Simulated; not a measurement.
# Sc4Fe2, r2SCAN: a self-consistent calculation at fixed positions

Program: an electronic-structure code (development build), plane waves with its own PAW datasets. The cell is a known structure type with other elements put in, at an estimated volume. It was generated, and needn't be a real material.

## Input

Lengths are in Å, energies in eV and positions fractional. Keys for the starting density, mixing and convergence are left out.

```yaml
crystal:
  lattice:
    - [3.864833, 0.0, 0.0]
    - [0.0, 3.864833, 0.0]
    - [0.0, 0.0, 7.171647]
  atoms:
    - { symbol: Sc, position: [0.75, 0.25, 0.0] }
    - { symbol: Sc, position: [0.25, 0.75, 0.0] }
    - { symbol: Sc, position: [0.25, 0.25, 0.3452] }
    - { symbol: Sc, position: [0.75, 0.75, 0.6548] }
    - { symbol: Fe, position: [0.25, 0.25, 0.71946] }
    - { symbol: Fe, position: [0.75, 0.75, 0.28054] }
kpoints:
  mp_grid: { grid: [5, 5, 3], shift: [0.0, 0.0, 0.0] }
magnetization:
  spin_polarized: false
scf:
  occupations: { method: gaussian, width: 0.0275 }
  lower_state_search: "off"
hamiltonian:
  pseudopotentials: { kind: paw }
  xc: r2scan
basis:
  ecutwfc: 500
```

## Result

- Free energy: -17531.4878 eV per cell, -2921.9146 eV per atom (its zero depends on the PAW datasets)
- Energy extrapolated to zero smearing: -17531.4861 eV per cell
- Valence electrons: 76
- k-points at the start of the run: 12
- Spin: not polarised

Electrons near each atom are the smooth valence density's integral over a sphere (radii in Å: Sc 1.40, Fe 1.40). The spheres may overlap, only waves up to 11 Å⁻¹ are summed, and the values aren't ionic charges.

| Atom | Electrons |
|---|---|
| Sc 1 | 9.84 |
| Sc 2 | 9.84 |
| Sc 3 | 9.57 |
| Sc 4 | 9.57 |
| Fe 5 | 15.71 |
| Fe 6 | 15.71 |

Long-wave Fourier components of the smooth valence density, as its integral over the cell times exp(-iG·r), in electrons:

| h k l | d, Å | Re | Im |
|---|---|---|---|
| 0 0 1 | 7.172 | 2.86 | 0.00 |
| 0 0 2 | 3.586 | -14.3 | 0.00 |
| 0 1 1 | 3.402 | 12.6 | 0.00 |
| 0 1 -1 | 3.402 | -12.6 | 0.00 |
| 1 0 1 | 3.402 | 12.6 | 0.00 |
| 1 0 -1 | 3.402 | -12.6 | 0.00 |
| 1 1 0 | 2.733 | -21.5 | 0.00 |
| 1 -1 0 | 2.733 | 21.5 | 0.00 |
| 0 1 2 | 2.629 | 2.60 | 0.00 |
| 0 1 -2 | 2.629 | -2.60 | 0.00 |
| 1 0 2 | 2.629 | 2.60 | 0.00 |
| 1 0 -2 | 2.629 | -2.60 | 0.00 |
| 1 1 1 | 2.554 | 20.8 | 0.00 |
| 1 1 -1 | 2.554 | 20.8 | 0.00 |

This state isn't known to be the ground state.
